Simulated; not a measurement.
# DyBPd3, r2SCAN: a self-consistent calculation at fixed positions

Program: an electronic-structure code (development build), plane waves with its own PAW datasets. The cell is a known structure type with other elements put in, at an estimated volume. It was generated, and needn't be a real material.

## Input

Lengths are in Å, energies in eV and positions fractional. Keys for the starting density, mixing and convergence are left out.

```yaml
crystal:
  lattice:
    - [4.129028, 0.0, 0.0]
    - [0.0, 4.129028, 0.0]
    - [0.0, 0.0, 4.129028]
  atoms:
    - { symbol: Dy, position: [0.0, 0.0, 0.0] }
    - { symbol: B, position: [0.5, 0.5, 0.5] }
    - { symbol: Pd, position: [0.0, 0.5, 0.5] }
    - { symbol: Pd, position: [0.5, 0.0, 0.5] }
    - { symbol: Pd, position: [0.5, 0.5, 0.0] }
kpoints:
  mp_grid: { grid: [4, 4, 4], shift: [0.0, 0.0, 0.0] }
magnetization:
  spin_polarized: false
scf:
  occupations: { method: fermi_dirac, width: 0.0194 }
  lower_state_search: standard
hamiltonian:
  pseudopotentials: { kind: paw }
  xc: r2scan
basis:
  ecutwfc: 500
```

## Result

- Free energy: -31729.5235 eV per cell, -6345.9047 eV per atom (its zero depends on the PAW datasets)
- Energy extrapolated to zero smearing: -31729.5088 eV per cell
- Valence electrons: 77
- k-points at the start of the run: 36 (the crystal's symmetry wasn't imposed)
- Spin: not polarised

Electrons near each atom are the smooth valence density's integral over a sphere (radii in Å: Dy 1.40, B 1.15, Pd 1.40). The spheres may overlap, only waves up to 11 Å⁻¹ are summed, and the values aren't ionic charges.

| Atom | Electrons |
|---|---|
| Dy 1 | 17.98 |
| B 2 | 3.48 |
| Pd 3 | 17.73 |
| Pd 4 | 17.73 |
| Pd 5 | 17.73 |

Long-wave Fourier components of the smooth valence density, as its integral over the cell times exp(-iG·r), in electrons:

| h k l | d, Å | Re | Im |
|---|---|---|---|
| 0 0 1 | 4.129 | -0.92 | 0.00 |
| 0 1 0 | 4.129 | -0.92 | 0.00 |
| 1 0 0 | 4.129 | -0.92 | 0.00 |
| 0 1 1 | 2.920 | 2.25 | 0.00 |
| 0 1 -1 | 2.920 | 2.25 | 0.00 |
| 1 0 1 | 2.920 | 2.25 | 0.00 |
| 1 0 -1 | 2.920 | 2.25 | 0.00 |
| 1 1 0 | 2.920 | 2.25 | 0.00 |
| 1 -1 0 | 2.920 | 2.25 | 0.00 |
| 1 1 1 | 2.384 | 37.6 | 0.00 |
| 1 1 -1 | 2.384 | 37.6 | 0.00 |
| 1 -1 1 | 2.384 | 37.6 | 0.00 |
| 1 -1 -1 | 2.384 | 37.6 | 0.00 |
| 0 0 2 | 2.064 | 32.7 | 0.00 |

This state isn't known to be the ground state.
